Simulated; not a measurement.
# Ca2Ti2O12Sr2Hf2, PBE: a self-consistent calculation at fixed positions

Program: an electronic-structure code (development build), plane waves with its own PAW datasets. The cell is a stack of two films. It was generated, and needn't be a real material.

## Input

Lengths are in Å, energies in eV and positions fractional. Keys for the starting density, mixing and convergence are left out.

```yaml
crystal:
  lattice:
    - [3.924982, 0.018134, -0.055838]
    - [0.003, 5.529035, 0.001954]
    - [-0.165714, 0.003424, 11.568195]
  atoms:
    - { symbol: Ca, position: [0.084102, 0.406078, 0.049168] }
    - { symbol: Ca, position: [0.079077, 0.904126, 0.260947] }
    - { symbol: Ti, position: [0.591058, 0.895363, 0.055214] }
    - { symbol: Ti, position: [0.570297, 0.383451, 0.264233] }
    - { symbol: O, position: [0.568384, 0.639538, 0.162014] }
    - { symbol: O, position: [0.561807, 0.135814, 0.36806] }
    - { symbol: O, position: [0.577012, 0.151986, 0.159195] }
    - { symbol: O, position: [0.562999, 0.640523, 0.371301] }
    - { symbol: O, position: [0.068277, 0.894271, 0.053247] }
    - { symbol: O, position: [0.079995, 0.373591, 0.259667] }
    - { symbol: Sr, position: [0.147527, 0.329045, 0.498798] }
    - { symbol: Sr, position: [0.159985, 0.83196, 0.760507] }
    - { symbol: Hf, position: [0.656602, 0.833838, 0.499895] }
    - { symbol: Hf, position: [0.663856, 0.327738, 0.762985] }
    - { symbol: O, position: [0.636194, 0.581097, 0.628342] }
    - { symbol: O, position: [0.629079, 0.092138, 0.897334] }
    - { symbol: O, position: [0.141324, 0.824576, 0.498239] }
    - { symbol: O, position: [0.150495, 0.334575, 0.757317] }
    - { symbol: O, position: [0.63758, 0.084376, 0.631259] }
    - { symbol: O, position: [0.632692, 0.57882, 0.891296] }
kpoints:
  mp_grid: { grid: [5, 3, 2], shift: [0.0, 0.5, 0.0] }
magnetization:
  spin_polarized: false
scf:
  occupations: { method: fermi_dirac }
  lower_state_search: "off"
hamiltonian:
  pseudopotentials: { kind: paw }
  xc: pbe
basis:
  ecutwfc: 420
```

## Result

- Free energy: -54002.8209 eV per cell, -2700.1410 eV per atom (its zero depends on the PAW datasets)
- Energy extrapolated to zero smearing: -54002.8184 eV per cell
- Valence electrons: 188
- k-points at the start of the run: 16
- Spin: not polarised

Electrons near each atom are the smooth valence density's integral over a sphere (radii in Å: Ca 1.40, Ti 1.40, O 0.95, Sr 1.40, Hf 1.40). The spheres may overlap, only waves up to 11 Å⁻¹ are summed, and the values aren't ionic charges.

| Atom | Electrons |
|---|---|
| Ca 1 | 8.35 |
| Ca 2 | 8.45 |
| Ti 3 | 11.88 |
| Ti 4 | 13.04 |
| O 5 | 5.80 |
| O 6 | 5.77 |
| O 7 | 5.85 |
| O 8 | 5.88 |
| O 9 | 5.72 |
| O 10 | 5.76 |
| Sr 11 | 8.06 |
| Sr 12 | 8.00 |
| Hf 13 | 25.10 |
| Hf 14 | 24.90 |
| O 15 | 5.76 |
| O 16 | 5.66 |
| O 17 | 5.86 |
| O 18 | 5.85 |
| O 19 | 5.78 |
| O 20 | 5.64 |

Long-wave Fourier components of the smooth valence density, as its integral over the cell times exp(-iG·r), in electrons:

| h k l | d, Å | Re | Im |
|---|---|---|---|
| 0 0 1 | 11.565 | -14.7 | 2.01 |
| 0 0 2 | 5.782 | -8.06 | -4.63 |
| 0 1 0 | 5.529 | 0.88 | -2.04 |
| 0 1 1 | 4.990 | 8.40 | -21.6 |
| 0 1 -1 | 4.987 | -19.2 | -7.42 |
| 0 1 2 | 3.998 | 33.5 | 36.8 |
| 0 1 -2 | 3.995 | 20.5 | 48.2 |
| 1 0 0 | 3.924 | -34.8 | 36.7 |
| 0 0 3 | 3.855 | -20.6 | -19.3 |
| 1 0 -1 | 3.748 | 21.2 | -5.17 |
| 1 0 1 | 3.684 | -6.04 | -9.55 |
| 1 0 -2 | 3.291 | 4.08 | 4.15 |
| 1 1 0 | 3.208 | 0.53 | 1.63 |
| 1 0 2 | 3.205 | 1.72 | -3.16 |

This state isn't known to be the ground state.
